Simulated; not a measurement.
# La2As4Ga2K4, r2SCAN: a self-consistent calculation at fixed positions

Program: an electronic-structure code (development build), plane waves with its own PAW datasets. The cell is a known structure type with other elements put in, at an estimated volume. It was generated, and needn't be a real material.

## Input

Lengths are in Å, energies in eV and positions fractional. Keys for the starting density, mixing and convergence are left out.

```yaml
crystal:
  lattice:
    - [0.0, 0.0, 6.850678]
    - [6.838558, 0.0, 0.0]
    - [3.419279, 7.720383, -3.425339]
  atoms:
    - { symbol: La, position: [0.25, 0.0, 0.0] }
    - { symbol: La, position: [0.75, 0.0, 0.0] }
    - { symbol: As, position: [0.60102, 0.61508, 0.20204] }
    - { symbol: As, position: [0.39898, 0.38492, 0.79796] }
    - { symbol: As, position: [0.89898, 0.81712, 0.79796] }
    - { symbol: As, position: [0.10102, 0.18288, 0.20204] }
    - { symbol: Ga, position: [0.75, 0.5, 0.0] }
    - { symbol: Ga, position: [0.25, 0.5, 0.0] }
    - { symbol: K, position: [0.8239, 0.41513, 0.6478] }
    - { symbol: K, position: [0.1761, 0.58487, 0.3522] }
    - { symbol: K, position: [0.6761, 0.06293, 0.3522] }
    - { symbol: K, position: [0.3239, 0.93707, 0.6478] }
kpoints:
  mp_grid: { grid: [3, 3, 3], shift: [0.0, 0.0, 0.5] }
magnetization:
  spin_polarized: false
scf:
  occupations: { method: fermi_dirac }
  lower_state_search: "off"
hamiltonian:
  pseudopotentials: { kind: paw }
  xc: r2scan
basis:
  ecutwfc: 500
```

## Result

- Free energy: -45745.2378 eV per cell, -3812.1031 eV per atom (its zero depends on the PAW datasets)
- Energy extrapolated to zero smearing: -45745.1632 eV per cell
- Valence electrons: 144
- k-points at the start of the run: 8
- Spin: not polarised

Electrons near each atom are the smooth valence density's integral over a sphere (radii in Å: La 1.40, As 1.40, Ga 1.40, K 1.40). The spheres may overlap, only waves up to 11 Å⁻¹ are summed, and the values aren't ionic charges.

| Atom | Electrons |
|---|---|
| La 1 | 8.34 |
| La 2 | 8.34 |
| As 3 | 14.06 |
| As 4 | 14.06 |
| As 5 | 14.06 |
| As 6 | 14.06 |
| Ga 7 | 11.84 |
| Ga 8 | 11.84 |
| K 9 | 7.85 |
| K 10 | 7.85 |
| K 11 | 7.85 |
| K 12 | 7.85 |

Long-wave Fourier components of the smooth valence density, as its integral over the cell times exp(-iG·r), in electrons:

| h k l | d, Å | Re | Im |
|---|---|---|---|
| 0 0 1 | 7.720 | 40.4 | 0.00 |
| 0 1 0 | 6.253 | -15.0 | 0.00 |
| 0 1 1 | 6.253 | -15.0 | 0.00 |
| 0 1 2 | 4.112 | -6.83 | 0.00 |
| 0 1 -1 | 4.112 | -6.83 | 0.00 |
| 1 1 1 | 4.101 | -25.0 | 0.00 |
| 1 1 -1 | 4.101 | 25.0 | 0.00 |
| 1 -1 0 | 4.101 | 25.0 | 0.00 |
| 1 -1 -2 | 4.101 | -25.0 | 0.00 |
| 0 0 2 | 3.860 | -13.7 | 0.00 |
| 2 0 -1 | 3.425 | 37.0 | 0.00 |
| 0 2 1 | 3.419 | -32.9 | 0.00 |
| 2 0 0 | 3.131 | -27.3 | 0.00 |
| 2 0 -2 | 3.131 | -27.3 | 0.00 |

This state isn't known to be the ground state.
